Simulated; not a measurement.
# V2Zr2Si2, a composed functional: a self-consistent calculation at fixed positions

Program: an electronic-structure code (development build), plane waves with its own PAW datasets. The cell is strained, with displaced atoms. It was generated, and needn't be a real material.

## Input

Lengths are in Å, energies in eV and positions fractional. Keys for the starting density, mixing and convergence are left out.

```yaml
crystal:
  lattice:
    - [3.653561, 0.034197, 0.054441]
    - [0.034197, 3.660415, -0.026098]
    - [0.106259, -0.050939, 7.153777]
  atoms:
    - { symbol: V, position: [0.944675, 0.033844, 0.999743] }
    - { symbol: V, position: [0.427474, 0.451032, 0.016985] }
    - { symbol: Zr, position: [0.454256, 0.945813, 0.661846] }
    - { symbol: Zr, position: [0.053865, 0.466581, 0.365521] }
    - { symbol: Si, position: [0.552804, 0.046239, 0.291263] }
    - { symbol: Si, position: [0.06075, 0.510278, 0.741297] }
kpoints:
  mp_grid: { grid: [3, 3, 2], shift: [0, 0, 0] }
magnetization:
  spin_polarized: false
scf:
  occupations: { method: fermi_dirac }
hamiltonian:
  pseudopotentials: { kind: paw }
  xc:
    exchange: pbe
    correlation: pbe
    exx: { coeff: 0.24, omega: 0.19 }
basis:
  ecutwfc: 420
```

## Result

The hybrid ran on the mesh above. Its free energy and density were then corrected to a 5×5×3 mesh, by adding the change that a PBE run showed between the two meshes.

- Free energy: -15468.1662 eV per cell, -2578.0277 eV per atom (its zero depends on the PAW datasets)
- Valence electrons: 58
- k-points at the start of the run: 10
- Spin: not polarised

Electrons near each atom are the smooth valence density's integral over a sphere (radii in Å: V 1.40, Zr 1.40, Si 1.40). The spheres may overlap, only waves up to 11 Å⁻¹ are summed, and the values aren't ionic charges.

| Atom | Electrons |
|---|---|
| V 1 | 12.45 |
| V 2 | 12.50 |
| Zr 3 | 10.35 |
| Zr 4 | 10.30 |
| Si 5 | 3.88 |
| Si 6 | 4.07 |

Long-wave Fourier components of the smooth valence density, as its integral over the cell times exp(-iG·r), in electrons:

| h k l | d, Å | Re | Im |
|---|---|---|---|
| 0 0 1 | 7.151 | 10.3 | -0.07 |
| 0 1 0 | 3.660 | -0.11 | -4.49 |
| 1 0 0 | 3.652 | 0.26 | -5.62 |
| 0 0 2 | 3.575 | 11.4 | -0.58 |
| 1 0 1 | 3.292 | 0.48 | -5.07 |
| 0 1 -1 | 3.277 | 4.73 | -13.0 |
| 0 1 1 | 3.239 | -2.70 | 3.47 |
| 1 0 -1 | 3.213 | -0.65 | 7.87 |
| 1 1 0 | 2.610 | 2.66 | 4.70 |
| 1 0 2 | 2.594 | 1.51 | 10.0 |
| 0 1 -2 | 2.576 | -3.08 | 2.54 |
| 1 -1 0 | 2.561 | 3.28 | 7.91 |
| 0 1 2 | 2.539 | 1.02 | -10.9 |
| 1 0 -2 | 2.517 | 2.26 | -9.12 |

This state isn't known to be the ground state.
